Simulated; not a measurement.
# Ni2USi2, PBE +U: a self-consistent calculation at fixed positions

Program: an electronic-structure code (development build), plane waves with its own PAW datasets. The cell is a known structure type with other elements put in, at an estimated volume. It was generated, and needn't be a real material.

## Input

Lengths are in Å, energies in eV and positions fractional. Keys for the starting density, mixing and convergence are left out.

```yaml
crystal:
  lattice:
    - [4.02491414, 0.0, 0.0]
    - [-2.01245707, 3.4856821, 0.0]
    - [0.0, 0.0, 6.40019464]
  atoms:
    - { symbol: Ni, position: [0.3333, 0.6667, 0.6415], spin: 2.0 }
    - { symbol: Ni, position: [0.6667, 0.3333, 0.3585], spin: 2.0 }
    - { symbol: U, position: [0.0, 0.0, 0.0], spin: 2.0 }
    - { symbol: Si, position: [0.3333, 0.6667, 0.25137] }
    - { symbol: Si, position: [0.6667, 0.3333, 0.74863] }
kpoints:
  mp_grid: { grid: [5, 5, 3], shift: [0.0, 0.0, 0.0] }
magnetization:
  spin_polarized: true
scf:
  occupations: { method: fermi_dirac }
hamiltonian:
  pseudopotentials: { kind: paw }
  xc: pbe
  hubbard:
    projectors: all-electron-ortho-atomic
    sites:
      - { species: Ni, l: d, u: 7.09, j: 0.77 }
      - { species: U, l: f, u: 7.32, j: 0.58 }
basis:
  ecutwfc: 420
```

## Result

- Free energy: -27035.2084 eV per cell, -5407.0417 eV per atom (its zero depends on the PAW datasets)
- Energy extrapolated to zero smearing: -27035.1694 eV per cell
- Valence electrons: 58
- k-points at the start of the run: 38 (the crystal's symmetry wasn't imposed)
- Spin: collinear
- Total spin moment of the cell: about 4.9 μB

Electrons near each atom are the smooth valence density's integral over a sphere (radii in Å: Ni 1.38, U 1.40, Si 1.40). The spheres may overlap, only waves up to 11 Å⁻¹ are summed, and the values aren't ionic charges. The spin moments are the program's own, from other spheres that don't overlap.

| Atom | Electrons | Spin moment, μB |
|---|---|---|
| Ni 1 | 17.55 | 0.94 |
| Ni 2 | 17.55 | 0.94 |
| U 3 | 11.09 | 2.63 |
| Si 4 | 3.57 | -0.03 |
| Si 5 | 3.57 | -0.03 |

Long-wave Fourier components of the smooth valence density, as the integral over the cell of the density times exp(-iG·r), in electrons:

| h k l | d, Å | Re | Im |
|---|---|---|---|
| 0 0 1 | 6.400 | -10.0 | 0.00 |
| 0 1 0 | 3.486 | -9.15 | 0.04 |
| 1 0 0 | 3.486 | -9.16 | 0.00 |
| 1 -1 0 | 3.486 | -9.17 | -0.04 |
| 0 0 2 | 3.200 | -2.17 | 0.00 |
| 0 1 1 | 3.061 | -2.18 | -0.06 |
| 0 1 -1 | 3.061 | 30.8 | -0.04 |
| 1 0 1 | 3.061 | 30.8 | 0.00 |
| 1 0 -1 | 3.061 | -2.14 | 0.00 |
| 1 -1 1 | 3.061 | -2.16 | 0.06 |
| 1 -1 -1 | 3.061 | 30.8 | 0.04 |
| 0 1 2 | 2.357 | 26.5 | 0.04 |
| 0 1 -2 | 2.357 | -13.7 | 0.10 |
| 1 0 2 | 2.357 | -13.8 | 0.00 |

A later search on this cell and these settings reached a lower state, so the state above isn't the ground state. An open f shell has many self-consistent states, and a run often ends in a higher one.
